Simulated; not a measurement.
# Ir4Sn4, a composed functional: a self-consistent calculation at fixed positions

Program: an electronic-structure code (development build), plane waves with its own PAW datasets. The cell is a known structure type with other elements put in, at an estimated volume. It was generated, and needn't be a real material.

## Input

Lengths are in Å, energies in eV and positions fractional. Keys for the starting density, mixing and convergence are left out.

```yaml
crystal:
  lattice:
    - [6.114915, 0.0, 0.0]
    - [0.0, 3.544193, 0.0]
    - [0.0, 0.0, 6.907929]
  atoms:
    - { symbol: Ir, position: [0.50059, 0.7513, 0.20348] }
    - { symbol: Ir, position: [0.00059, 0.7487, 0.29652] }
    - { symbol: Ir, position: [0.49941, 0.2487, 0.79652] }
    - { symbol: Ir, position: [0.99941, 0.2513, 0.70348] }
    - { symbol: Sn, position: [0.3172, 0.245, 0.4377] }
    - { symbol: Sn, position: [0.8172, 0.255, 0.0623] }
    - { symbol: Sn, position: [0.6828, 0.755, 0.5623] }
    - { symbol: Sn, position: [0.1828, 0.745, 0.9377] }
kpoints:
  mp_grid: { grid: [3, 5, 3], shift: [0.0, 0.0, 0.5] }
magnetization:
  spin_polarized: false
scf:
  occupations: { method: fermi_dirac }
  lower_state_search: "off"
hamiltonian:
  pseudopotentials: { kind: paw }
  xc: { exchange: { slater: 0.45, rpbe: 0.55 }, correlation: pbe }
basis:
  ecutwfc: 420
```

## Result

- Free energy: -70873.5751 eV per cell, -8859.1969 eV per atom (its zero depends on the PAW datasets)
- Energy extrapolated to zero smearing: -70873.5023 eV per cell
- Valence electrons: 124
- k-points at the start of the run: 16
- Spin: not polarised

Electrons near each atom are the smooth valence density's integral over a sphere (radii in Å: Ir 1.40, Sn 1.40). The spheres may overlap, only waves up to 11 Å⁻¹ are summed, and the values aren't ionic charges.

| Atom | Electrons |
|---|---|
| Ir 1 | 15.97 |
| Ir 2 | 15.97 |
| Ir 3 | 15.97 |
| Ir 4 | 15.97 |
| Sn 5 | 12.52 |
| Sn 6 | 12.52 |
| Sn 7 | 12.52 |
| Sn 8 | 12.52 |

Long-wave Fourier components of the smooth valence density, as the integral over the cell of the density times exp(-iG·r), in electrons:

| h k l | d, Å | Re | Im |
|---|---|---|---|
| 1 0 1 | 4.579 | 0.86 | 0.00 |
| 1 0 -1 | 4.579 | 0.86 | 0.00 |
| 0 0 2 | 3.454 | -12.0 | 0.00 |
| 0 1 1 | 3.153 | 26.1 | 0.00 |
| 0 1 -1 | 3.153 | -27.9 | 0.00 |
| 1 1 0 | 3.066 | -0.76 | 0.00 |
| 1 -1 0 | 3.066 | -0.76 | 0.00 |
| 2 0 0 | 3.058 | 18.7 | 0.00 |
| 1 0 2 | 3.007 | 20.9 | 0.00 |
| 1 0 -2 | 3.007 | -20.9 | 0.00 |
| 1 1 1 | 2.803 | 25.4 | 0.00 |
| 1 1 -1 | 2.803 | 26.0 | 0.00 |
| 1 -1 1 | 2.803 | -26.0 | 0.00 |
| 1 -1 -1 | 2.803 | -25.4 | 0.00 |

This state isn't known to be the ground state.
